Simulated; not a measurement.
# N2Cd2S8Li4, a composed functional: a self-consistent calculation at fixed positions

Program: an electronic-structure code (development build), plane waves with its own PAW datasets. The cell is a known structure type with other elements put in, then strained and with its atoms displaced. It was generated, and needn't be a real material.

## Input

Lengths are in Å, energies in eV and positions fractional. Keys for the starting density, mixing and convergence are left out.

```yaml
crystal:
  lattice:
    - [7.741944, -0.01295, 0.083877]
    - [-0.011344, 6.727252, -0.03087]
    - [0.068411, -0.028744, 6.254002]
  atoms:
    - { symbol: "N", position: [0.505363, 0.164013, 0.79414] }
    - { symbol: "N", position: [0.007346, 0.836777, 0.314998] }
    - { symbol: Cd, position: [0.488873, 0.842151, 0.299844] }
    - { symbol: Cd, position: [0.01108, 0.189324, 0.804235] }
    - { symbol: S, position: [0.49327, 0.185002, 0.154831] }
    - { symbol: S, position: [0.987103, 0.806303, 0.672508] }
    - { symbol: S, position: [0.499224, 0.84345, 0.707846] }
    - { symbol: S, position: [0.011524, 0.157732, 0.179218] }
    - { symbol: S, position: [0.267213, 0.340255, 0.683027] }
    - { symbol: S, position: [0.234594, 0.661252, 0.176779] }
    - { symbol: S, position: [0.753317, 0.349366, 0.681572] }
    - { symbol: S, position: [0.748434, 0.650471, 0.160478] }
    - { symbol: Li, position: [0.246845, 0.330329, 0.324582] }
    - { symbol: Li, position: [0.264246, 0.679969, 0.807181] }
    - { symbol: Li, position: [0.734128, 0.32891, 0.303661] }
    - { symbol: Li, position: [0.740729, 0.671414, 0.812144] }
kpoints:
  mp_grid: { grid: [3, 3, 3], shift: [0.0, 0.0, 0.5] }
magnetization:
  spin_polarized: false
scf:
  occupations: { method: fermi_dirac }
  lower_state_search: "off"
hamiltonian:
  pseudopotentials: { kind: paw }
  xc:
    exchange: { pbe: { weight: 1.0, kappa: 0.745, mu: 0.2193 } }
    correlation: { pbe: { weight: 1.0, beta: 0.0362 } }
basis:
  ecutwfc: 420
```

## Result

- Free energy: -25372.5565 eV per cell, -1585.7848 eV per atom (its zero depends on the PAW datasets)
- Energy extrapolated to zero smearing: -25372.4015 eV per cell
- Valence electrons: 110
- k-points at the start of the run: 14
- Spin: not polarised

Electrons near each atom are the smooth valence density's integral over a sphere (radii in Å: N 1.02, Cd 1.40, S 1.32, Li 1.40). The spheres may overlap, only waves up to 11 Å⁻¹ are summed, and the values aren't ionic charges.

| Atom | Electrons |
|---|---|
| N 1 | 4.23 |
| N 2 | 4.20 |
| Cd 3 | 18.82 |
| Cd 4 | 18.95 |
| S 5 | 5.16 |
| S 6 | 5.09 |
| S 7 | 5.19 |
| S 8 | 5.18 |
| S 9 | 5.23 |
| S 10 | 5.16 |
| S 11 | 5.16 |
| S 12 | 5.13 |
| Li 13 | 3.11 |
| Li 14 | 3.13 |
| Li 15 | 3.00 |
| Li 16 | 3.36 |

Long-wave Fourier components of the smooth valence density, as its integral over the cell times exp(-iG·r), in electrons:

| h k l | d, Å | Re | Im |
|---|---|---|---|
| 1 0 0 | 7.740 | -0.61 | -2.76 |
| 0 1 0 | 6.727 | 14.6 | -1.44 |
| 0 0 1 | 6.253 | 1.88 | 1.06 |
| 1 -1 0 | 5.086 | -2.43 | 19.6 |
| 1 1 0 | 5.069 | -3.53 | -23.3 |
| 1 0 1 | 4.917 | 5.63 | 22.9 |
| 1 0 -1 | 4.813 | 7.85 | -22.0 |
| 0 1 -1 | 4.601 | -26.4 | -6.05 |
| 0 1 1 | 4.559 | 25.1 | -11.6 |
| 1 -1 1 | 3.987 | 1.93 | 12.1 |
| 1 1 1 | 3.952 | 3.31 | 4.60 |
| 1 1 -1 | 3.924 | 1.45 | -8.65 |
| 1 -1 -1 | 3.905 | 5.66 | -9.75 |
| 2 0 0 | 3.870 | 29.2 | -0.38 |

This state isn't known to be the ground state.
